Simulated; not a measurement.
# Ba2Zn2P2F2, r2SCAN: a self-consistent calculation at fixed positions

Program: an electronic-structure code (development build), plane waves with its own PAW datasets. The cell is a known structure type with other elements put in, at an estimated volume, with no exact symmetry. It was generated, and needn't be a real material.

## Input

Lengths are in Å, energies in eV and positions fractional. Keys for the starting density, mixing and convergence are left out.

```yaml
crystal:
  lattice:
    - [4.27058667, 0.04933615, -0.06964748]
    - [0.04933615, 4.32125144, 0.00540597]
    - [-0.15847767, 0.01230137, 9.70438278]
  atoms:
    - { symbol: Ba, position: [0.25909, 0.269094, 0.331754] }
    - { symbol: Ba, position: [0.785047, 0.736172, 0.674805] }
    - { symbol: Zn, position: [0.298941, 0.761385, 0.006575] }
    - { symbol: Zn, position: [0.776735, 0.209232, 0.002402] }
    - { symbol: P, position: [0.734658, 0.780599, 0.152985] }
    - { symbol: P, position: [0.256739, 0.311176, 0.850465] }
    - { symbol: F, position: [0.249793, 0.76958, 0.522317] }
    - { symbol: F, position: [0.757619, 0.221557, 0.499225] }
kpoints:
  mp_grid: { grid: [4, 4, 2], shift: [0.5, 0.0, 0.5] }
magnetization:
  spin_polarized: false
scf:
  occupations: { method: gaussian, width: 0.039 }
  lower_state_search: "off"
hamiltonian:
  pseudopotentials: { kind: paw }
  xc: r2scan
basis:
  ecutwfc: 500
```

## Result

- Free energy: -21728.4309 eV per cell, -2716.0539 eV per atom (its zero depends on the PAW datasets)
- Energy extrapolated to zero smearing: -21728.4309 eV per cell
- Valence electrons: 68
- k-points at the start of the run: 16
- Spin: not polarised

Electrons near each atom are the smooth valence density's integral over a sphere (radii in Å: Ba 1.40, Zn 1.40, P 1.39, F 0.96). The spheres may overlap, only waves up to 11 Å⁻¹ are summed, and the values aren't ionic charges.

| Atom | Electrons |
|---|---|
| Ba 1 | 7.30 |
| Ba 2 | 7.34 |
| Zn 3 | 11.25 |
| Zn 4 | 11.18 |
| P 5 | 4.51 |
| P 6 | 4.44 |
| F 7 | 6.73 |
| F 8 | 6.72 |

Long-wave Fourier components of the smooth valence density, as its integral over the cell times exp(-iG·r), in electrons:

| h k l | d, Å | Re | Im |
|---|---|---|---|
| 0 0 1 | 9.700 | 6.29 | 0.42 |
| 0 0 2 | 4.850 | 24.0 | -2.59 |
| 0 1 0 | 4.320 | 3.38 | 0.56 |
| 1 0 0 | 4.268 | -0.56 | 0.21 |
| 1 0 -1 | 3.954 | 1.24 | -1.06 |
| 0 1 1 | 3.951 | -3.64 | -0.71 |
| 0 1 -1 | 3.942 | 6.41 | 1.72 |
| 1 0 1 | 3.860 | -5.51 | 1.88 |
| 1 0 -2 | 3.257 | -9.64 | 0.79 |
| 0 0 3 | 3.233 | 10.0 | 0.46 |
| 0 1 2 | 3.231 | 17.5 | -1.93 |
| 0 1 -2 | 3.221 | -7.26 | 1.24 |
| 1 0 2 | 3.153 | 6.69 | -0.32 |
| 1 1 0 | 3.072 | 16.8 | -0.24 |

This state isn't known to be the ground state.
